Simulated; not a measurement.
# Hf2La4, r2SCAN: a self-consistent calculation at fixed positions

Program: an electronic-structure code (development build), plane waves with its own PAW datasets. The cell is a known structure type with other elements put in, at an estimated volume. It was generated, and needn't be a real material.

## Input

Lengths are in Å, energies in eV and positions fractional. Keys for the starting density, mixing and convergence are left out.

```yaml
crystal:
  lattice:
    - [0.0, 4.426388, 4.426388]
    - [4.426388, 0.0, 4.426388]
    - [4.426388, 4.426388, 0.0]
  atoms:
    - { symbol: Hf, position: [0.0, 0.0, 0.0] }
    - { symbol: Hf, position: [0.25, 0.25, 0.25] }
    - { symbol: La, position: [0.625, 0.625, 0.625] }
    - { symbol: La, position: [0.125, 0.625, 0.625] }
    - { symbol: La, position: [0.625, 0.625, 0.125] }
    - { symbol: La, position: [0.625, 0.125, 0.625] }
kpoints:
  mp_grid: { grid: [4, 4, 4], shift: [0.0, 0.0, 0.0] }
magnetization:
  spin_polarized: false
scf:
  occupations: { method: methfessel_paxton, width: 0.04 }
  lower_state_search: "off"
hamiltonian:
  pseudopotentials: { kind: paw }
  xc: r2scan
basis:
  ecutwfc: 500
```

## Result

- Free energy: -56520.4790 eV per cell, -9420.0798 eV per atom (its zero depends on the PAW datasets)
- Energy extrapolated to zero smearing: -56520.4793 eV per cell
- Valence electrons: 96
- k-points at the start of the run: 8
- Spin: not polarised

Electrons near each atom are the smooth valence density's integral over a sphere (radii in Å: Hf 1.40, La 1.40). The spheres may overlap, only waves up to 11 Å⁻¹ are summed, and the values aren't ionic charges.

| Atom | Electrons |
|---|---|
| Hf 1 | 23.64 |
| Hf 2 | 23.64 |
| La 3 | 8.54 |
| La 4 | 8.54 |
| La 5 | 8.54 |
| La 6 | 8.54 |

Long-wave Fourier components of the smooth valence density, as its integral over the cell times exp(-iG·r), in electrons:

| h k l | d, Å | Re | Im |
|---|---|---|---|
| 0 0 1 | 5.111 | 11.5 | -11.5 |
| 0 1 0 | 5.111 | 11.5 | -11.5 |
| 1 0 0 | 5.111 | 11.5 | -11.5 |
| 1 1 1 | 5.111 | 11.5 | 11.5 |
| 0 1 -1 | 3.130 | 35.6 | 0.00 |
| 1 0 -1 | 3.130 | 35.6 | 0.00 |
| 1 1 2 | 3.130 | 35.6 | 0.00 |
| 1 2 1 | 3.130 | 35.6 | 0.00 |
| 1 -1 0 | 3.130 | 35.6 | 0.00 |
| 2 1 1 | 3.130 | 35.6 | 0.00 |
| 0 1 2 | 2.669 | 20.2 | 20.2 |
| 0 2 1 | 2.669 | 20.2 | 20.2 |
| 1 0 2 | 2.669 | 20.2 | 20.2 |
| 1 1 -1 | 2.669 | 20.2 | -20.2 |

This state isn't known to be the ground state.
